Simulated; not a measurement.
# As2Se8P2, PBE with spin-orbit coupling: a self-consistent calculation at fixed positions

Program: an electronic-structure code (development build), plane waves with its own PAW datasets. The cell is a known structure type with other elements put in, at an estimated volume. It was generated, and needn't be a real material.

## Input

Lengths are in Å, energies in eV and positions fractional. Keys for the starting density, mixing and convergence are left out.

```yaml
crystal:
  lattice:
    - [6.01143, 0.0, 0.0]
    - [0.0, 6.075723, 0.0]
    - [0.0, 0.0, 9.697582]
  atoms:
    - { symbol: As, position: [0.5, 0.0, 0.5] }
    - { symbol: Se, position: [0.2, 0.26, 0.125] }
    - { symbol: Se, position: [0.8, 0.74, 0.125] }
    - { symbol: Se, position: [0.2, 0.74, 0.875] }
    - { symbol: Se, position: [0.8, 0.26, 0.875] }
    - { symbol: As, position: [0.0, 0.0, 0.0] }
    - { symbol: Se, position: [0.74, 0.8, 0.63] }
    - { symbol: Se, position: [0.26, 0.2, 0.63] }
    - { symbol: Se, position: [0.74, 0.2, 0.37] }
    - { symbol: Se, position: [0.26, 0.8, 0.37] }
    - { symbol: P, position: [0.0, 0.5, 0.0] }
    - { symbol: P, position: [0.0, 0.0, 0.5] }
kpoints:
  mp_grid: { grid: [3, 3, 2], shift: [0.0, 0.5, 0.5] }
magnetization:
  noncollinear: true
  spin_orbit: true
scf:
  occupations: { method: cold, width: 0.2289 }
hamiltonian:
  pseudopotentials: { kind: paw_fr }
  xc: pbe
basis:
  ecutwfc: 420
```

## Result

- Free energy: -54974.6509 eV per cell, -4581.2209 eV per atom (its zero depends on the PAW datasets)
- Energy extrapolated to zero smearing: -54974.6651 eV per cell
- Valence electrons: 168
- k-points at the start of the run: 4
- Spin: spinor wavefunctions, with every site's spin moment under 0.01 μB

Electrons near each atom are the smooth valence density's integral over a sphere (radii in Å: As 1.40, Se 1.40, P 1.39). The spheres may overlap, only waves up to 11 Å⁻¹ are summed, and the values aren't ionic charges.

| Atom | Electrons |
|---|---|
| As 1 | 14.60 |
| Se 2 | 15.11 |
| Se 3 | 15.11 |
| Se 4 | 15.11 |
| Se 5 | 15.11 |
| As 6 | 14.40 |
| Se 7 | 15.08 |
| Se 8 | 15.08 |
| Se 9 | 15.08 |
| Se 10 | 15.08 |
| P 11 | 5.00 |
| P 12 | 4.63 |

Long-wave Fourier components of the smooth valence density, as its integral over the cell times exp(-iG·r), in electrons:

| h k l | d, Å | Re | Im |
|---|---|---|---|
| 0 0 1 | 9.698 | 1.36 | 0.00 |
| 0 1 0 | 6.076 | 40.5 | 0.00 |
| 1 0 0 | 6.011 | 21.5 | 0.00 |
| 0 1 1 | 5.149 | -20.8 | 0.00 |
| 0 1 -1 | 5.149 | -20.8 | 0.00 |
| 1 0 1 | 5.109 | 39.7 | 0.00 |
| 1 0 -1 | 5.109 | 39.7 | 0.00 |
| 0 0 2 | 4.849 | 28.1 | 0.00 |
| 1 1 0 | 4.273 | -1.93 | 0.00 |
| 1 -1 0 | 4.273 | -1.93 | 0.00 |
| 1 1 1 | 3.910 | 17.8 | -1.04 |
| 1 1 -1 | 3.910 | 17.8 | 1.04 |
| 1 -1 1 | 3.910 | 17.8 | 1.04 |
| 1 -1 -1 | 3.910 | 17.8 | -1.04 |

This state isn't known to be the ground state.
